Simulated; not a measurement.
# Ag4Lu, PBE: a self-consistent calculation at fixed positions

Program: an electronic-structure code (development build), plane waves with its own PAW datasets. The cell is strained, with displaced atoms. It was generated, and needn't be a real material.

## Input

Lengths are in Å, energies in eV and positions fractional. Keys for the starting density, mixing and convergence are left out.

```yaml
crystal:
  lattice:
    - [-0.002547, -0.011855, 4.174517]
    - [3.376874, -3.360694, 2.094723]
    - [3.367779, 3.349051, -2.098809]
  atoms:
    - { symbol: Ag, position: [0.420459, 0.821766, 0.622591] }
    - { symbol: Ag, position: [0.110162, 0.428967, 0.787492] }
    - { symbol: Ag, position: [0.53405, 0.212065, 0.422832] }
    - { symbol: Ag, position: [0.848423, 0.608554, 0.193068] }
    - { symbol: Lu, position: [0.029421, 0.953885, 0.057515] }
kpoints:
  mp_grid: { grid: [5, 4, 4], shift: [0.0, 0.5, 0.0] }
magnetization:
  spin_polarized: false
scf:
  occupations: { method: fermi_dirac }
  lower_state_search: "off"
hamiltonian:
  pseudopotentials: { kind: paw }
  xc: pbe
basis:
  ecutwfc: 420
```

## Result

- Free energy: -45094.4213 eV per cell, -9018.8843 eV per atom (its zero depends on the PAW datasets)
- Energy extrapolated to zero smearing: -45094.3898 eV per cell
- Valence electrons: 101
- k-points at the start of the run: 40
- Spin: not polarised

Electrons near each atom are the smooth valence density's integral over a sphere (radii in Å: Ag 1.40, Lu 1.40). The spheres may overlap, only waves up to 11 Å⁻¹ are summed, and the values aren't ionic charges.

| Atom | Electrons |
|---|---|
| Ag 1 | 18.21 |
| Ag 2 | 18.15 |
| Ag 3 | 18.14 |
| Ag 4 | 18.27 |
| Lu 5 | 23.00 |

Long-wave Fourier components of the smooth valence density, as its integral over the cell times exp(-iG·r), in electrons:

| h k l | d, Å | Re | Im |
|---|---|---|---|
| 0 1 0 | 4.761 | 4.06 | 8.04 |
| 0 0 1 | 4.744 | 3.35 | -3.17 |
| 1 1 -1 | 3.552 | -0.93 | 5.50 |
| 1 0 -1 | 3.551 | 19.3 | 6.67 |
| 1 1 0 | 3.548 | -8.27 | 1.68 |
| 1 0 0 | 3.534 | 11.3 | -4.74 |
| 0 1 1 | 3.372 | 3.52 | 3.83 |
| 0 1 -1 | 3.349 | 1.73 | 15.0 |
| 1 2 0 | 2.446 | 53.7 | 2.22 |
| 1 0 -2 | 2.445 | -6.86 | 7.92 |
| 1 2 -1 | 2.443 | 2.57 | 6.77 |
| 1 -1 -1 | 2.443 | 52.2 | 9.61 |
| 1 1 -2 | 2.440 | 48.9 | 15.2 |
| 1 1 1 | 2.436 | 15.5 | -5.87 |

This state isn't known to be the ground state.
